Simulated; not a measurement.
# HgCdO2, PBE: a self-consistent calculation at fixed positions

Program: an electronic-structure code (development build), plane waves with its own PAW datasets. The cell is a crystal's, with a point defect. It was generated, and needn't be a real material.

## Input

Lengths are in Å, energies in eV and positions fractional. Keys for the starting density, mixing and convergence are left out.

```yaml
crystal:
  lattice:
    - [2.940579, 1.738029, 0.00986]
    - [2.926947, -1.714599, 0.029232]
    - [0.089076, 0.033477, -5.777047]
  atoms:
    - { symbol: Hg, position: [0.961124, 0.038011, 0.985164] }
    - { symbol: Cd, position: [0.536934, 0.478187, 0.518497] }
    - { symbol: O, position: [0.326003, 0.351919, 0.225419] }
    - { symbol: O, position: [0.678808, 0.605555, 0.791326] }
kpoints:
  mp_grid: { grid: [6, 6, 3], shift: [0.0, 0.0, 0.5] }
magnetization:
  spin_polarized: true
scf:
  occupations: { method: gaussian, width: 0.0454 }
hamiltonian:
  pseudopotentials: { kind: paw }
  xc: pbe
basis:
  ecutwfc: 420
```

## Result

- Free energy: -23198.1245 eV per cell, -5799.5311 eV per atom (its zero depends on the PAW datasets)
- Energy extrapolated to zero smearing: -23198.1245 eV per cell
- Valence electrons: 52
- k-points at the start of the run: 56
- Spin: collinear, with every site's spin moment under 0.01 μB

Electrons near each atom are the smooth valence density's integral over a sphere (radii in Å: Hg 1.40, Cd 1.40, O 0.95). The spheres may overlap, only waves up to 11 Å⁻¹ are summed, and the values aren't ionic charges.

| Atom | Electrons |
|---|---|
| Hg 1 | 18.65 |
| Cd 2 | 19.42 |
| O 3 | 5.57 |
| O 4 | 5.80 |

Long-wave Fourier components of the smooth valence density, as its integral over the cell times exp(-iG·r), in electrons:

| h k l | d, Å | Re | Im |
|---|---|---|---|
| 0 0 1 | 5.777 | 2.09 | 3.47 |
| 1 0 0 | 2.986 | -4.91 | 6.14 |
| 0 1 0 | 2.965 | -7.29 | -5.55 |
| 1 1 0 | 2.934 | 22.5 | -1.52 |
| 0 0 2 | 2.889 | 16.6 | 0.09 |
| 1 0 1 | 2.668 | 14.3 | 0.05 |
| 0 1 -1 | 2.644 | 26.9 | 0.29 |
| 1 0 -1 | 2.637 | 29.5 | 0.50 |
| 0 1 1 | 2.632 | 16.4 | -1.90 |
| 1 1 1 | 2.625 | 6.04 | 4.11 |
| 1 1 -1 | 2.607 | -8.96 | -2.59 |
| 1 0 2 | 2.091 | -0.83 | 7.85 |
| 0 1 -2 | 2.075 | 4.22 | -5.66 |
| 1 1 2 | 2.067 | 21.6 | -1.46 |

This state isn't known to be the ground state.
